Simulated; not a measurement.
# TeScBi, a composed functional: a self-consistent calculation at fixed positions

Program: an electronic-structure code (development build), plane waves with its own PAW datasets. The cell is a known structure type with other elements put in, then strained and with its atoms displaced. It was generated, and needn't be a real material.

## Input

Lengths are in Å, energies in eV and positions fractional. Keys for the starting density, mixing and convergence are left out.

```yaml
crystal:
  lattice:
    - [4.000499, 0.020347, -0.041396]
    - [-1.982629, 3.468381, 0.025277]
    - [-0.065104, 0.008316, 6.334073]
  atoms:
    - { symbol: Te, position: [0.669521, 0.384515, 0.408896] }
    - { symbol: Sc, position: [0.310115, 0.593444, 0.717139] }
    - { symbol: Bi, position: [0.997427, 0.012106, 0.00298] }
kpoints:
  mp_grid: { grid: [5, 5, 3], shift: [0.0, 0.5, 0.0] }
magnetization:
  spin_polarized: false
scf:
  occupations: { method: fermi_dirac }
  lower_state_search: "off"
hamiltonian:
  pseudopotentials: { kind: paw }
  xc: { exchange: r2scan, correlation: pbe }
basis:
  ecutwfc: 500
```

## Result

- Free energy: -21545.2922 eV per cell, -7181.7641 eV per atom (its zero depends on the PAW datasets)
- Energy extrapolated to zero smearing: -21545.2503 eV per cell
- Valence electrons: 42
- k-points at the start of the run: 38
- Spin: not polarised

Electrons near each atom are the smooth valence density's integral over a sphere (radii in Å: Te 1.40, Sc 1.40, Bi 1.40). The spheres may overlap, only waves up to 11 Å⁻¹ are summed, and the values aren't ionic charges.

| Atom | Electrons |
|---|---|
| Te 1 | 14.11 |
| Sc 2 | 9.48 |
| Bi 3 | 12.88 |

Long-wave Fourier components of the smooth valence density, as its integral over the cell times exp(-iG·r), in electrons:

| h k l | d, Å | Re | Im |
|---|---|---|---|
| 0 0 1 | 6.333 | -0.96 | 1.36 |
| 1 0 0 | 3.483 | 1.40 | 2.87 |
| 0 1 0 | 3.478 | -4.73 | -3.84 |
| 1 -1 0 | 3.452 | 5.31 | -2.57 |
| 0 0 2 | 3.167 | 6.49 | 6.08 |
| 1 0 -1 | 3.073 | 2.13 | -5.80 |
| 1 -1 -1 | 3.056 | 21.1 | 7.57 |
| 0 1 1 | 3.052 | 8.23 | 2.51 |
| 0 1 -1 | 3.045 | 21.9 | 5.44 |
| 1 0 1 | 3.031 | 22.5 | -5.57 |
| 1 -1 1 | 3.007 | -1.08 | 6.94 |
| 1 0 -2 | 2.362 | 13.6 | 9.69 |
| 1 -1 -2 | 2.356 | -2.35 | -5.62 |
| 0 1 2 | 2.345 | 12.6 | -8.41 |

This state isn't known to be the ground state.
